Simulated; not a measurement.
# Pb2Tl4Zr2S8, r2SCAN: a self-consistent calculation at fixed positions

Program: an electronic-structure code (development build), plane waves with its own PAW datasets. The cell is a slab in vacuum. It was generated, and needn't be a real material.

## Input

Lengths are in Å, energies in eV and positions fractional. Keys for the starting density, mixing and convergence are left out.

```yaml
crystal:
  lattice:
    - [6.860515, 0.0, 0.0]
    - [2.569701, -8.487016, 0.0]
    - [0.0, 0.0, 19.840257]
  atoms:
    - { symbol: Pb, position: [0.835962, 0.690982, 0.253904] }
    - { symbol: Pb, position: [0.361031, 0.775922, 0.163252] }
    - { symbol: Tl, position: [0.886066, 0.157324, 0.244414] }
    - { symbol: Tl, position: [0.791205, 0.395012, 0.052698] }
    - { symbol: Tl, position: [0.308119, 0.280644, 0.166728] }
    - { symbol: Tl, position: [0.436004, 0.043736, 0.339874] }
    - { symbol: Zr, position: [0.819485, 0.887902, 0.072536] }
    - { symbol: Zr, position: [0.427822, 0.513143, 0.34547] }
    - { symbol: S, position: [0.024298, 0.056954, 0.093653] }
    - { symbol: S, position: [0.541476, 0.777401, 0.030628] }
    - { symbol: S, position: [0.17147, 0.378185, 0.321472] }
    - { symbol: S, position: [0.532339, 0.144147, 0.026653] }
    - { symbol: S, position: [0.623526, 0.955577, 0.190631] }
    - { symbol: S, position: [0.029375, 0.633887, 0.110583] }
    - { symbol: S, position: [0.575323, 0.508098, 0.225269] }
    - { symbol: S, position: [0.20047, 0.797528, 0.297549] }
kpoints:
  mp_grid: { grid: [3, 2, 1], shift: [0.5, 0.5, 0.0] }
magnetization:
  spin_polarized: false
scf:
  occupations: { method: fermi_dirac }
  lower_state_search: "off"
hamiltonian:
  pseudopotentials: { kind: paw }
  xc: r2scan
basis:
  ecutwfc: 500
```

## Result

- Free energy: -85319.4890 eV per cell, -5332.4681 eV per atom (its zero depends on the PAW datasets)
- Energy extrapolated to zero smearing: -85319.3327 eV per cell
- Valence electrons: 152
- k-points at the start of the run: 3
- Spin: not polarised

Electrons near each atom are the smooth valence density's integral over a sphere (radii in Å: Pb 1.40, Tl 1.40, Zr 1.40, S 1.32). The spheres may overlap, only waves up to 11 Å⁻¹ are summed, and the values aren't ionic charges.

| Atom | Electrons |
|---|---|
| Pb 1 | 11.86 |
| Pb 2 | 11.89 |
| Tl 3 | 11.14 |
| Tl 4 | 11.11 |
| Tl 5 | 11.14 |
| Tl 6 | 11.14 |
| Zr 7 | 9.99 |
| Zr 8 | 9.85 |
| S 9 | 5.32 |
| S 10 | 5.18 |
| S 11 | 5.25 |
| S 12 | 5.08 |
| S 13 | 5.33 |
| S 14 | 5.30 |
| S 15 | 5.31 |
| S 16 | 5.20 |

Long-wave Fourier components of the smooth valence density, as its integral over the cell times exp(-iG·r), in electrons:

| h k l | d, Å | Re | Im |
|---|---|---|---|
| 0 0 1 | 19.840 | 42.9 | -110 |
| 0 0 2 | 9.920 | -33.9 | -29.9 |
| 0 1 0 | 8.487 | 4.67 | 6.67 |
| 0 1 1 | 7.803 | 13.0 | 2.04 |
| 0 1 -1 | 7.803 | 0.27 | 5.62 |
| 0 0 3 | 6.613 | 13.1 | -4.01 |
| 1 0 0 | 6.566 | -13.3 | 5.90 |
| 0 1 2 | 6.449 | 9.02 | -11.5 |
| 0 1 -2 | 6.449 | -3.75 | 2.25 |
| 1 0 1 | 6.234 | 2.38 | 26.9 |
| 1 0 -1 | 6.234 | 8.18 | 10.4 |
| 1 1 0 | 6.122 | -5.25 | 0.76 |
| 1 1 1 | 5.850 | 1.05 | 0.02 |
| 1 1 -1 | 5.850 | -2.14 | -6.41 |

This state isn't known to be the ground state.
